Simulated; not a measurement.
# Rb, LDA: a self-consistent calculation at fixed positions

Program: an electronic-structure code (development build), plane waves with its own PAW datasets. The system is an isolated atom, molecule or cluster in a periodic box.

## Input

Lengths are in Å, energies in eV and positions fractional. Keys for the starting density, mixing and convergence are left out.

```yaml
crystal:
  lattice:
    - [9.347194, 0.0, 0.0]
    - [0.0, 10.748713, 0.0]
    - [0.0, 0.0, 10.353895]
  atoms:
    - { symbol: Rb, position: [0.833606, 0.17248, 0.225586] }
kpoints:
  mp_grid: { grid: [1, 1, 1], shift: [0.0, 0.0, 0.0] }
magnetization:
  spin_polarized: false
scf:
  occupations: { method: cold, width: 0.0436 }
  lower_state_search: "off"
hamiltonian:
  pseudopotentials: { kind: paw }
  xc: lda
basis:
  ecutwfc: 420
```

## Result

- Free energy: -3169.8204 eV per cell, -3169.8204 eV per atom (its zero depends on the PAW datasets)
- Energy extrapolated to zero smearing: -3169.8156 eV per cell
- Valence electrons: 9
- k-points at the start of the run: 1
- Spin: not polarised

Electrons near each atom are the smooth valence density's integral over a sphere (radii in Å: Rb 1.40). The spheres may overlap, only waves up to 11 Å⁻¹ are summed, and the values aren't ionic charges.

| Atom | Electrons |
|---|---|
| Rb 1 | 7.41 |

Long-wave Fourier components of the smooth valence density, as its integral over the cell times exp(-iG·r), in electrons:

| h k l | d, Å | Re | Im |
|---|---|---|---|
| 0 1 0 | 10.749 | 3.83 | -7.24 |
| 0 0 1 | 10.354 | 1.24 | -8.04 |
| 1 0 0 | 9.347 | 3.98 | 6.87 |
| 0 1 1 | 7.457 | -6.04 | -4.50 |
| 0 1 -1 | 7.457 | 7.12 | 2.47 |
| 1 1 0 | 7.053 | 7.38 | -0.28 |
| 1 -1 0 | 7.053 | -3.91 | 6.26 |
| 1 0 1 | 6.938 | 6.84 | -2.67 |
| 1 0 -1 | 6.938 | -5.71 | 4.61 |
| 1 1 1 | 5.829 | 0.79 | -6.83 |
| 1 1 -1 | 5.829 | 1.31 | 6.76 |
| 1 -1 1 | 5.829 | 5.21 | 4.49 |
| 1 -1 -1 | 5.829 | -6.32 | -2.71 |
| 0 2 0 | 5.374 | -3.74 | -5.51 |

This state isn't known to be the ground state.
